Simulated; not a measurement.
# SnRb2I6, a composed functional: a self-consistent calculation at fixed positions

Program: an electronic-structure code (development build), plane waves with its own PAW datasets. The cell matches entry 1010052 of the Crystallography Open Database, at 1.035 times its volume per atom.

## Input

Lengths are in Å, energies in eV and positions fractional. Keys for the starting density, mixing and convergence are left out.

```yaml
crystal:
  lattice:
    - [0.0, 5.867594, 5.867594]
    - [5.867594, 0.0, 5.867594]
    - [5.867594, 5.867594, 0.0]
  atoms:
    - { symbol: Sn, position: [0.0, 0.0, 0.0] }
    - { symbol: Rb, position: [0.25, 0.25, 0.25] }
    - { symbol: Rb, position: [0.75, 0.75, 0.75] }
    - { symbol: I, position: [0.755, 0.245, 0.245] }
    - { symbol: I, position: [0.245, 0.755, 0.245] }
    - { symbol: I, position: [0.245, 0.755, 0.755] }
    - { symbol: I, position: [0.755, 0.245, 0.755] }
    - { symbol: I, position: [0.245, 0.245, 0.755] }
    - { symbol: I, position: [0.755, 0.755, 0.245] }
kpoints:
  mp_grid: { grid: [2, 2, 2], shift: [0, 0, 0] }
magnetization:
  spin_polarized: false
scf:
  occupations: { method: fermi_dirac, width: 0.0337 }
hamiltonian:
  pseudopotentials: { kind: paw }
  xc:
    exchange: hjs_pbesol
    correlation: pbesol
    exx: { coeff: 0.303, omega: 0.179 }
basis:
  ecutwfc: 420
```

## Result

The hybrid ran on the mesh above. Its free energy and density were then corrected to a 3×3×3 mesh, by adding the change that a PBEsol run showed between the two meshes.

- Free energy: -57247.4920 eV per cell, -6360.8324 eV per atom (its zero depends on the PAW datasets)
- Valence electrons: 134
- k-points at the start of the run: 3
- Spin: not polarised

Electrons near each atom are the smooth valence density's integral over a sphere (radii in Å: Sn 1.40, Rb 1.40, I 1.40). The spheres may overlap, only waves up to 11 Å⁻¹ are summed, and the values aren't ionic charges.

| Atom | Electrons |
|---|---|
| Sn 1 | 12.01 |
| Rb 2 | 7.42 |
| Rb 3 | 7.42 |
| I 4 | 15.09 |
| I 5 | 15.09 |
| I 6 | 15.09 |
| I 7 | 15.09 |
| I 8 | 15.09 |
| I 9 | 15.09 |

Long-wave Fourier components of the smooth valence density, as its integral over the cell times exp(-iG·r), in electrons:

| h k l | d, Å | Re | Im |
|---|---|---|---|
| 0 0 1 | 6.775 | 15.0 | 0.00 |
| 0 1 0 | 6.775 | 15.0 | 0.00 |
| 1 0 0 | 6.775 | 15.0 | 0.00 |
| 1 1 1 | 6.775 | 15.0 | 0.00 |
| 0 1 1 | 5.868 | 26.9 | 0.00 |
| 1 0 1 | 5.868 | 26.9 | 0.00 |
| 1 1 0 | 5.868 | 26.9 | 0.00 |
| 1 2 1 | 4.149 | -4.08 | 0.00 |
| 2 1 1 | 4.149 | -4.08 | 0.00 |
| 0 1 -1 | 4.149 | -4.08 | 0.00 |
| 1 0 -1 | 4.149 | -4.08 | 0.00 |
| 1 1 2 | 4.149 | -4.08 | 0.00 |
| 1 -1 0 | 4.149 | -4.08 | 0.00 |
| 0 1 2 | 3.538 | 8.40 | 0.00 |

This state isn't known to be the ground state.
